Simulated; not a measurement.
# I2CuHf, PBE: a self-consistent calculation at fixed positions

Program: an electronic-structure code (development build), plane waves with its own PAW datasets. The cell is a known structure type with other elements put in, then strained and with its atoms displaced. It was generated, and needn't be a real material.

## Input

Lengths are in Å, energies in eV and positions fractional. Keys for the starting density, mixing and convergence are left out.

```yaml
crystal:
  lattice:
    - [-0.006485, 3.957585, 3.930465]
    - [3.948458, -0.060315, 3.984294]
    - [3.891044, 3.954, -0.0029]
  atoms:
    - { symbol: I, position: [0.014045, 0.025429, 0.989145] }
    - { symbol: I, position: [0.772113, 0.698681, 0.741019] }
    - { symbol: Cu, position: [0.500165, 0.511527, 0.498781] }
    - { symbol: Hf, position: [0.226147, 0.274906, 0.270489] }
kpoints:
  mp_grid: { grid: [4, 4, 4], shift: [0.0, 0.0, 0.0] }
magnetization:
  spin_polarized: false
scf:
  occupations: { method: fermi_dirac }
  lower_state_search: "off"
hamiltonian:
  pseudopotentials: { kind: paw }
  xc: pbe
basis:
  ecutwfc: 420
```

## Result

- Free energy: -37368.9082 eV per cell, -9342.2270 eV per atom (its zero depends on the PAW datasets)
- Energy extrapolated to zero smearing: -37368.8339 eV per cell
- Valence electrons: 79
- k-points at the start of the run: 36
- Spin: not polarised

Electrons near each atom are the smooth valence density's integral over a sphere (radii in Å: I 1.40, Cu 1.40, Hf 1.40). The spheres may overlap, only waves up to 11 Å⁻¹ are summed, and the values aren't ionic charges.

| Atom | Electrons |
|---|---|
| I 1 | 15.00 |
| I 2 | 15.02 |
| Cu 3 | 18.02 |
| Hf 4 | 23.45 |

Long-wave Fourier components of the smooth valence density, as its integral over the cell times exp(-iG·r), in electrons:

| h k l | d, Å | Re | Im |
|---|---|---|---|
| 0 1 0 | 4.634 | -11.2 | -9.21 |
| 1 0 0 | 4.551 | 1.41 | -8.84 |
| 0 0 1 | 4.544 | -7.06 | -6.92 |
| 1 1 1 | 4.541 | 2.28 | 6.75 |
| 1 0 1 | 3.985 | -3.81 | 0.44 |
| 1 1 0 | 3.958 | -4.03 | -6.30 |
| 0 1 1 | 3.922 | -2.20 | -1.01 |
| 0 1 -1 | 2.829 | 49.2 | -1.22 |
| 1 -1 0 | 2.818 | 47.9 | 2.41 |
| 1 2 1 | 2.804 | 46.7 | -4.76 |
| 2 1 1 | 2.789 | 48.9 | -2.24 |
| 1 1 2 | 2.773 | 48.1 | -3.38 |
| 1 0 -1 | 2.769 | 48.1 | 1.09 |
| 1 -1 1 | 2.421 | 0.96 | -6.88 |

This state isn't known to be the ground state.
